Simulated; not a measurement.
# N2Si2C2, a composed functional: a self-consistent calculation at fixed positions

Program: an electronic-structure code (development build), plane waves with its own PAW datasets. The cell is strained, with displaced atoms. It was generated, and needn't be a real material.

## Input

Lengths are in Å, energies in eV and positions fractional. Keys for the starting density, mixing and convergence are left out.

```yaml
crystal:
  lattice:
    - [-2.130596, -0.006905, 2.139971]
    - [2.155119, 0.028302, 2.164494]
    - [0.035207, 4.332205, 0.021396]
  atoms:
    - { symbol: "N", position: [0.035738, 0.509, 0.264088] }
    - { symbol: "N", position: [0.49645, 0.052495, 0.739557] }
    - { symbol: Si, position: [0.001303, 0.019152, 0.996246] }
    - { symbol: Si, position: [0.465454, 0.5128, 0.518338] }
    - { symbol: C, position: [0.030213, 0.475007, 0.728586] }
    - { symbol: C, position: [0.441857, 0.959638, 0.250654] }
kpoints:
  mp_grid: { grid: [4, 4, 3], shift: [0, 0, 0] }
magnetization:
  spin_polarized: false
scf:
  occupations: { method: cold, width: 0.2638 }
hamiltonian:
  pseudopotentials: { kind: paw }
  xc:
    exchange: hjs_pbesol
    correlation: pbesol
    exx: { coeff: 0.264, omega: 0.157 }
total_charge: 1
basis:
  ecutwfc: 420
```

## Result

The hybrid ran on the mesh above. Its free energy and density were then corrected to a 6×6×4 mesh, by adding the change that a PBEsol run showed between the two meshes.

- Free energy: -2508.7531 eV per cell, -418.1255 eV per atom (its zero depends on the PAW datasets)
- Valence electrons: 25
- k-points at the start of the run: 26
- Spin: not polarised

Electrons near each atom are the smooth valence density's integral over a sphere (radii in Å: N 1.02, Si 1.40, C 1.06). The spheres may overlap, only waves up to 11 Å⁻¹ are summed, and the values aren't ionic charges.

| Atom | Electrons |
|---|---|
| N 1 | 5.07 |
| N 2 | 5.17 |
| Si 3 | 5.87 |
| Si 4 | 7.01 |
| C 5 | 4.31 |
| C 6 | 4.14 |

Long-wave Fourier components of the smooth valence density, as its integral over the cell times exp(-iG·r), in electrons:

| h k l | d, Å | Re | Im |
|---|---|---|---|
| 0 0 1 | 4.332 | -1.05 | 0.33 |
| 0 1 0 | 3.054 | -0.27 | -0.71 |
| 1 0 0 | 3.020 | 0.01 | -2.44 |
| 0 1 1 | 2.518 | 3.36 | 1.51 |
| 1 0 -1 | 2.482 | 1.61 | 2.18 |
| 0 1 -1 | 2.474 | -0.39 | -1.73 |
| 1 0 1 | 2.472 | -0.02 | -1.71 |
| 0 0 2 | 2.166 | -7.10 | -0.41 |
| 1 1 0 | 2.152 | -6.75 | 0.56 |
| 1 -1 0 | 2.143 | -6.94 | 0.12 |
| 1 1 1 | 1.935 | -0.48 | -0.50 |
| 1 -1 -1 | 1.933 | -0.06 | -0.28 |
| 1 1 -1 | 1.920 | 1.24 | -0.14 |
| 1 -1 1 | 1.908 | 0.85 | -0.19 |

This state isn't known to be the ground state.
